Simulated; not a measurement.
# P2Te2Ca, ωPBEh: a self-consistent calculation at fixed positions

Program: an electronic-structure code (development build), plane waves with its own PAW datasets. The cell is a known structure type with other elements put in, then strained and with its atoms displaced. It was generated, and needn't be a real material.

## Input

Lengths are in Å, energies in eV and positions fractional. Keys for the starting density, mixing and convergence are left out.

```yaml
crystal:
  lattice:
    - [-0.005644, 4.446565, -0.01355]
    - [4.566009, -0.005644, 0.005821]
    - [2.272644, 2.238009, -5.782738]
  atoms:
    - { symbol: P, position: [0.40115, 0.375214, 0.260982] }
    - { symbol: P, position: [0.645628, 0.638499, 0.745706] }
    - { symbol: Te, position: [0.731124, 0.287456, 0.50291] }
    - { symbol: Te, position: [0.24784, 0.74327, 0.53921] }
    - { symbol: Ca, position: [0.999997, 0.979836, 0.020239] }
kpoints:
  mp_grid: { grid: [3, 3, 2], shift: [0, 0, 0] }
magnetization:
  spin_polarized: false
scf:
  occupations: { method: methfessel_paxton, width: 0.2166 }
hamiltonian:
  pseudopotentials: { kind: paw }
  xc: wpbeh
basis:
  ecutwfc: 420
```

## Result

The hybrid ran on the mesh above. Its free energy and density were then corrected to a 4×4×3 mesh, by adding the change that a PBE run showed between the two meshes.

- Free energy: -17290.6636 eV per cell, -3458.1327 eV per atom (its zero depends on the PAW datasets)
- Valence electrons: 52
- k-points at the start of the run: 10
- Spin: not polarised

Electrons near each atom are the smooth valence density's integral over a sphere (radii in Å: P 1.39, Te 1.40, Ca 1.40). The spheres may overlap, only waves up to 11 Å⁻¹ are summed, and the values aren't ionic charges.

| Atom | Electrons |
|---|---|
| P 1 | 4.46 |
| P 2 | 4.56 |
| Te 3 | 14.25 |
| Te 4 | 14.26 |
| Ca 5 | 8.27 |

Long-wave Fourier components of the smooth valence density, as its integral over the cell times exp(-iG·r), in electrons:

| h k l | d, Å | Re | Im |
|---|---|---|---|
| 0 0 1 | 5.779 | -19.0 | 2.51 |
| 0 1 0 | 4.250 | -0.43 | 1.39 |
| 0 1 1 | 4.243 | 3.34 | 0.14 |
| 1 0 1 | 4.158 | 6.91 | -0.39 |
| 1 0 0 | 4.141 | 1.45 | 0.52 |
| 1 -1 0 | 3.189 | -9.40 | -4.31 |
| 1 1 1 | 3.182 | -9.76 | 2.35 |
| 0 1 -1 | 2.948 | 12.5 | 1.44 |
| 0 1 2 | 2.941 | 9.42 | -1.51 |
| 1 0 2 | 2.921 | 2.83 | -0.75 |
| 1 0 -1 | 2.903 | 6.49 | 0.17 |
| 0 0 2 | 2.889 | 19.0 | -5.87 |
| 1 -1 1 | 2.800 | 21.4 | -0.75 |
| 1 1 2 | 2.790 | 21.5 | -5.66 |

This state isn't known to be the ground state.
